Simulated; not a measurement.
# Au3PdMg4, PBE with spin-orbit coupling: a self-consistent calculation at fixed positions

Program: an electronic-structure code (development build), plane waves with its own PAW datasets. The cell is a crystal's, with a point defect. It was generated, and needn't be a real material.

## Input

Lengths are in Å, energies in eV and positions fractional. Keys for the starting density, mixing and convergence are left out.

```yaml
crystal:
  lattice:
    - [3.012852, 3.209792, -3.326967]
    - [-3.122937, 3.257599, 3.26469]
    - [2.859695, -0.08618, 3.087629]
  atoms:
    - { symbol: Au, position: [0.988634, 0.011412, 0.006964] }
    - { symbol: Au, position: [0.501474, 0.494891, 0.997074] }
    - { symbol: Pd, position: [0.738655, 0.255399, 0.499753], spin: 1, spin_axis: [0.546, 0.58169, -0.60293] }
    - { symbol: Au, position: [0.250322, 0.755343, 0.504013] }
    - { symbol: Mg, position: [0.246673, 0.24358, 0.518841] }
    - { symbol: Mg, position: [0.767636, 0.745825, 0.499587] }
    - { symbol: Mg, position: [0.4987, 0.994073, 0.990602] }
    - { symbol: Mg, position: [0.010134, 0.50631, 0.994263] }
kpoints:
  mp_grid: { grid: [4, 4, 4], shift: [0.0, 0.5, 0.0] }
magnetization:
  noncollinear: true
  spin_orbit: true
scf:
  occupations: { method: gaussian, width: 0.0132 }
hamiltonian:
  pseudopotentials: { kind: paw_fr }
  xc: pbe
basis:
  ecutwfc: 420
```

## Result

- Free energy: -54234.6197 eV per cell, -6779.3275 eV per atom (its zero depends on the PAW datasets)
- Energy extrapolated to zero smearing: -54234.6196 eV per cell
- Valence electrons: 115
- k-points at the start of the run: 64
- Spin: spinor wavefunctions, with every site's spin moment under 0.01 μB

Electrons near each atom are the smooth valence density's integral over a sphere (radii in Å: Au 1.40, Pd 1.40, Mg 1.40). The spheres may overlap, only waves up to 11 Å⁻¹ are summed, and the values aren't ionic charges.

| Atom | Electrons |
|---|---|
| Au 1 | 18.07 |
| Au 2 | 18.04 |
| Pd 3 | 17.42 |
| Au 4 | 18.07 |
| Mg 5 | 9.41 |
| Mg 6 | 9.39 |
| Mg 7 | 9.39 |
| Mg 8 | 9.37 |

Long-wave Fourier components of the smooth valence density, as its integral over the cell times exp(-iG·r), in electrons:

| h k l | d, Å | Re | Im |
|---|---|---|---|
| 0 1 0 | 5.278 | 0.10 | -0.45 |
| 1 0 0 | 5.214 | -0.05 | 0.04 |
| 1 -1 0 | 4.490 | 0.28 | -1.35 |
| 0 0 1 | 4.194 | 0.38 | 1.71 |
| 1 0 -1 | 3.396 | -1.43 | 1.65 |
| 0 1 1 | 3.302 | 0.36 | -1.49 |
| 0 1 -1 | 3.266 | -0.64 | -0.35 |
| 1 1 0 | 3.232 | 20.3 | 0.91 |
| 1 -1 -1 | 3.186 | 19.7 | 4.94 |
| 1 0 1 | 3.154 | 1.15 | -0.35 |
| 1 -1 1 | 2.957 | 17.9 | 3.84 |
| 1 -2 0 | 2.730 | -0.11 | 3.70 |
| 2 -1 0 | 2.703 | 3.02 | 3.09 |
| 0 2 0 | 2.639 | -0.20 | -0.33 |

This state isn't known to be the ground state.
